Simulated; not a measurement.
# Pr2Se2Te4, PBE: a self-consistent calculation at fixed positions

Program: an electronic-structure code (development build), plane waves with its own PAW datasets. The cell is strained, with displaced atoms. It was generated, and needn't be a real material.

## Input

Lengths are in Å, energies in eV and positions fractional. Keys for the starting density, mixing and convergence are left out.

```yaml
crystal:
  lattice:
    - [4.216788, 0.001277, 0.03689]
    - [2.104645, -12.419831, -0.352934]
    - [-0.036977, -0.12675, -4.176681]
  atoms:
    - { symbol: Pr, position: [0.120572, 0.647754, 0.726585] }
    - { symbol: Pr, position: [0.794698, 0.357195, 0.230478] }
    - { symbol: Se, position: [0.287491, 0.404255, 0.805531] }
    - { symbol: Se, position: [0.682165, 0.59141, 0.246436] }
    - { symbol: Te, position: [0.852958, 0.170521, 0.757339] }
    - { symbol: Te, position: [0.079972, 0.857177, 0.215131] }
    - { symbol: Te, position: [0.55703, 0.824256, 0.786393] }
    - { symbol: Te, position: [0.491274, 0.144063, 0.233501] }
kpoints:
  mp_grid: { grid: [4, 2, 4], shift: [0.5, 0.0, 0.5] }
magnetization:
  spin_polarized: true
scf:
  occupations: { method: fermi_dirac }
hamiltonian:
  pseudopotentials: { kind: paw }
  xc: pbe
basis:
  ecutwfc: 420
```

## Result

- Free energy: -52734.0317 eV per cell, -6591.7540 eV per atom (its zero depends on the PAW datasets)
- Energy extrapolated to zero smearing: -52733.8359 eV per cell
- Valence electrons: 122
- k-points at the start of the run: 16
- Spin: collinear
- Total spin moment of the cell: about 4.1 μB

Electrons near each atom are the smooth valence density's integral over a sphere (radii in Å: Pr 1.40, Se 1.40, Te 1.40). The spheres may overlap, only waves up to 11 Å⁻¹ are summed, and the values aren't ionic charges. The spin moments are the program's own, from other spheres that don't overlap.

| Atom | Electrons | Spin moment, μB |
|---|---|---|
| Pr 1 | 10.48 | 2.03 |
| Pr 2 | 10.51 | 1.97 |
| Se 3 | 15.17 | -0.05 |
| Se 4 | 15.14 | -0.05 |
| Te 5 | 14.29 | -0.01 |
| Te 6 | 14.14 | -0.01 |
| Te 7 | 14.22 | -0.02 |
| Te 8 | 14.23 | -0.01 |

Long-wave Fourier components of the smooth valence density, as its integral over the cell times exp(-iG·r), in electrons:

| h k l | d, Å | Re | Im |
|---|---|---|---|
| 0 1 0 | 12.403 | -7.51 | 0.05 |
| 0 2 0 | 6.202 | -16.1 | 0.03 |
| 0 0 1 | 4.170 | 11.5 | -0.74 |
| 1 1 0 | 4.157 | 5.15 | 4.37 |
| 1 0 0 | 4.157 | -5.65 | 8.66 |
| 0 3 0 | 4.135 | -24.6 | -1.39 |
| 0 1 1 | 4.027 | 1.23 | -3.63 |
| 0 1 -1 | 3.883 | -1.56 | 1.31 |
| 1 2 0 | 3.756 | 16.7 | -0.57 |
| 1 -1 0 | 3.756 | -4.59 | -1.37 |
| 0 2 1 | 3.562 | -8.66 | -0.27 |
| 0 2 -1 | 3.368 | 7.36 | 15.9 |
| 1 3 0 | 3.213 | -6.51 | 2.42 |
| 1 -2 0 | 3.212 | -19.9 | -9.78 |

This state isn't known to be the ground state. An open f shell has many self-consistent states, and a run often ends in a higher one.
